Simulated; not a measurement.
# Zn2CaSb2SnTiCo2, r2SCAN: a self-consistent calculation at fixed positions

Program: an electronic-structure code (development build), plane waves with its own PAW datasets. The cell is a stack of two films. It was generated, and needn't be a real material.

## Input

Lengths are in Å, energies in eV and positions fractional. Keys for the starting density, mixing and convergence are left out.

```yaml
crystal:
  lattice:
    - [4.445543, -0.063559, -0.001453]
    - [-2.167728, -3.669093, -0.020389]
    - [-0.004002, 0.067132, 11.951766]
  atoms:
    - { symbol: Zn, position: [0.929513, 0.420747, 0.333945] }
    - { symbol: Zn, position: [0.582407, 0.740172, 0.160485] }
    - { symbol: Ca, position: [0.287536, 0.116275, 0.563967] }
    - { symbol: Sb, position: [0.916114, 0.434701, 0.064874] }
    - { symbol: Sb, position: [0.602331, 0.82019, 0.424114] }
    - { symbol: Sn, position: [0.283266, 0.460912, 0.745861] }
    - { symbol: Ti, position: [0.913472, 0.771995, 0.870748] }
    - { symbol: Co, position: [0.272131, 0.41473, 0.934723] }
    - { symbol: Co, position: [0.603023, 0.097445, 0.788285] }
kpoints:
  mp_grid: { grid: [5, 5, 2], shift: [0.5, 0.0, 0.5] }
magnetization:
  spin_polarized: false
scf:
  occupations: { method: fermi_dirac }
  lower_state_search: "off"
hamiltonian:
  pseudopotentials: { kind: paw }
  xc: r2scan
basis:
  ecutwfc: 500
```

## Result

- Free energy: -40275.6228 eV per cell, -4475.0692 eV per atom (its zero depends on the PAW datasets)
- Energy extrapolated to zero smearing: -40275.5230 eV per cell
- Valence electrons: 124
- k-points at the start of the run: 25
- Spin: not polarised

Electrons near each atom are the smooth valence density's integral over a sphere (radii in Å: Zn 1.40, Ca 1.40, Sb 1.40, Sn 1.40, Ti 1.40, Co 1.39). The spheres may overlap, only waves up to 11 Å⁻¹ are summed, and the values aren't ionic charges.

| Atom | Electrons |
|---|---|
| Zn 1 | 11.10 |
| Zn 2 | 11.05 |
| Ca 3 | 8.59 |
| Sb 4 | 13.31 |
| Sb 5 | 13.31 |
| Sn 6 | 12.74 |
| Ti 7 | 10.89 |
| Co 8 | 17.07 |
| Co 9 | 16.73 |

Long-wave Fourier components of the smooth valence density, as its integral over the cell times exp(-iG·r), in electrons:

| h k l | d, Å | Re | Im |
|---|---|---|---|
| 0 0 1 | 11.951 | 18.9 | 16.1 |
| 0 0 2 | 5.976 | -3.71 | 23.3 |
| 0 0 3 | 3.984 | -10.7 | -17.5 |
| 1 0 0 | 3.860 | -8.56 | 3.28 |
| 1 -1 0 | 3.762 | -5.06 | 25.2 |
| 0 1 0 | 3.700 | -17.6 | -3.34 |
| 1 0 -1 | 3.680 | -9.24 | 7.18 |
| 1 0 1 | 3.666 | 27.3 | -11.0 |
| 1 -1 1 | 3.594 | 6.13 | 10.3 |
| 1 -1 -1 | 3.583 | -3.19 | -1.56 |
| 0 1 -1 | 3.545 | -35.0 | -12.3 |
| 0 1 1 | 3.523 | -4.95 | 5.32 |
| 1 0 -2 | 3.252 | 12.4 | -11.9 |
| 1 0 2 | 3.233 | 5.91 | -5.61 |

This state isn't known to be the ground state.
